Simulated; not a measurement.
# Cu2O6P2H4, PBE: a self-consistent calculation at fixed positions

Program: an electronic-structure code (development build), plane waves with its own PAW datasets. The cell is a known structure type with other elements put in, then strained and with its atoms displaced. It was generated, and needn't be a real material.

## Input

Lengths are in Å, energies in eV and positions fractional. Keys for the starting density, mixing and convergence are left out.

```yaml
crystal:
  lattice:
    - [3.486411, 0.000359, 0.000532]
    - [0.000654, 6.364197, 0.001884]
    - [-1.585461, 0.002087, 7.589062]
  atoms:
    - { symbol: Cu, position: [0.508618, 0.507415, 0.490613] }
    - { symbol: Cu, position: [0.510386, 0.997478, 0.501965] }
    - { symbol: O, position: [0.113209, 0.748803, 0.443114] }
    - { symbol: O, position: [0.90571, 0.251017, 0.564661] }
    - { symbol: O, position: [0.421469, 0.442602, 0.228874] }
    - { symbol: O, position: [0.572666, 0.941474, 0.768732] }
    - { symbol: O, position: [0.595051, 0.558756, 0.771887] }
    - { symbol: O, position: [0.412959, 0.060725, 0.234274] }
    - { symbol: P, position: [0.407658, 0.257523, 0.149525] }
    - { symbol: P, position: [0.575664, 0.759274, 0.840982] }
    - { symbol: H, position: [0.400638, 0.244354, 0.007905] }
    - { symbol: H, position: [0.598171, 0.751626, 0.995131] }
    - { symbol: H, position: [0.045281, 0.74685, 0.321103] }
    - { symbol: H, position: [0.960146, 0.25163, 0.692972] }
kpoints:
  mp_grid: { grid: [5, 3, 3], shift: [0.5, 0.0, 0.5] }
magnetization:
  spin_polarized: false
scf:
  occupations: { method: fermi_dirac }
  lower_state_search: "off"
hamiltonian:
  pseudopotentials: { kind: paw }
  xc: pbe
basis:
  ecutwfc: 420
```

## Result

- Free energy: -18218.5791 eV per cell, -1301.3271 eV per atom (its zero depends on the PAW datasets)
- Energy extrapolated to zero smearing: -18218.4619 eV per cell
- Valence electrons: 88
- k-points at the start of the run: 23
- Spin: not polarised

Electrons near each atom are the smooth valence density's integral over a sphere (radii in Å: Cu 1.40, O 0.95, P 1.39, H 0.66). The spheres may overlap, only waves up to 11 Å⁻¹ are summed, and the values aren't ionic charges.

| Atom | Electrons |
|---|---|
| Cu 1 | 18.44 |
| Cu 2 | 18.44 |
| O 3 | 5.84 |
| O 4 | 5.77 |
| O 5 | 6.10 |
| O 6 | 6.15 |
| O 7 | 5.98 |
| O 8 | 5.97 |
| P 9 | 9.47 |
| P 10 | 9.76 |
| H 11 | 1.04 |
| H 12 | 0.95 |
| H 13 | 1.18 |
| H 14 | 1.04 |

Long-wave Fourier components of the smooth valence density, as its integral over the cell times exp(-iG·r), in electrons:

| h k l | d, Å | Re | Im |
|---|---|---|---|
| 0 0 1 | 7.589 | -38.4 | -0.46 |
| 0 1 0 | 6.364 | -0.05 | 1.02 |
| 0 1 1 | 4.878 | -7.64 | 0.13 |
| 0 1 -1 | 4.875 | 7.26 | -2.79 |
| 0 0 2 | 3.795 | 18.6 | 1.25 |
| 1 0 0 | 3.413 | -43.3 | 1.20 |
| 1 0 -1 | 3.382 | 31.3 | -2.35 |
| 0 1 2 | 3.260 | -12.9 | -0.70 |
| 0 1 -2 | 3.258 | 12.9 | 3.02 |
| 0 2 0 | 3.182 | 28.0 | -0.75 |
| 1 1 0 | 3.008 | -0.45 | -1.72 |
| 1 -1 0 | 3.007 | -0.10 | 0.89 |
| 1 1 -1 | 2.986 | -18.7 | 2.46 |
| 1 -1 -1 | 2.986 | 18.6 | 0.39 |

This state isn't known to be the ground state.
